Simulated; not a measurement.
# Na2Au2O4, r2SCAN: a self-consistent calculation at fixed positions

Program: an electronic-structure code (development build), plane waves with its own PAW datasets. The cell matches entry 8101055 of the Crystallography Open Database, at 0.998 times its volume per atom.

## Input

Lengths are in Å, energies in eV and positions fractional. Keys for the starting density, mixing and convergence are left out.

```yaml
crystal:
  lattice:
    - [3.892494, 0.0, 0.0]
    - [1.946247, -5.681966, 0.0]
    - [0.0, 0.0, -5.680467]
  atoms:
    - { symbol: Na, position: [0.312, 0.376, 0.75] }
    - { symbol: Na, position: [0.688, 0.624, 0.25] }
    - { symbol: Au, position: [0.984, 0.032, 0.75] }
    - { symbol: Au, position: [0.016, 0.968, 0.25] }
    - { symbol: O, position: [0.118, 0.764, 0.0] }
    - { symbol: O, position: [0.882, 0.236, 0.5] }
    - { symbol: O, position: [0.882, 0.236, 0.0] }
    - { symbol: O, position: [0.118, 0.764, 0.5] }
kpoints:
  mp_grid: { grid: [5, 3, 3], shift: [0.0, 0.5, 0.5] }
magnetization:
  spin_polarized: false
scf:
  occupations: { method: fermi_dirac }
  lower_state_search: "off"
hamiltonian:
  pseudopotentials: { kind: paw }
  xc: r2scan
basis:
  ecutwfc: 500
```

## Result

- Free energy: -31572.6977 eV per cell, -3946.5872 eV per atom (its zero depends on the PAW datasets)
- Energy extrapolated to zero smearing: -31572.6977 eV per cell
- Valence electrons: 80
- k-points at the start of the run: 16
- Spin: not polarised

Electrons near each atom are the smooth valence density's integral over a sphere (radii in Å: Na 1.40, Au 1.40, O 0.95). The spheres may overlap, only waves up to 11 Å⁻¹ are summed, and the values aren't ionic charges.

| Atom | Electrons |
|---|---|
| Na 1 | 8.30 |
| Na 2 | 8.30 |
| Au 3 | 18.70 |
| Au 4 | 18.70 |
| O 5 | 5.76 |
| O 6 | 5.76 |
| O 7 | 5.76 |
| O 8 | 5.76 |

Long-wave Fourier components of the smooth valence density, as the integral over the cell of the density times exp(-iG·r), in electrons:

| h k l | d, Å | Re | Im |
|---|---|---|---|
| 0 1 0 | 5.682 | 22.4 | 0.00 |
| 0 1 1 | 4.017 | 16.0 | 0.00 |
| 0 1 -1 | 4.017 | -16.0 | 0.00 |
| 1 0 0 | 3.683 | 35.8 | 0.00 |
| 1 1 0 | 3.683 | 35.8 | 0.00 |
| 1 0 1 | 3.090 | 10.1 | 0.00 |
| 1 0 -1 | 3.090 | -10.1 | 0.00 |
| 1 1 1 | 3.090 | -10.1 | 0.00 |
| 1 1 -1 | 3.090 | 10.1 | 0.00 |
| 0 2 0 | 2.841 | 3.36 | 0.00 |
| 0 0 2 | 2.840 | -17.7 | 0.00 |
| 1 2 0 | 2.715 | 21.6 | 0.00 |
| 1 -1 0 | 2.715 | 21.6 | 0.00 |
| 0 2 1 | 2.541 | -4.58 | 0.00 |

This state isn't known to be the ground state.
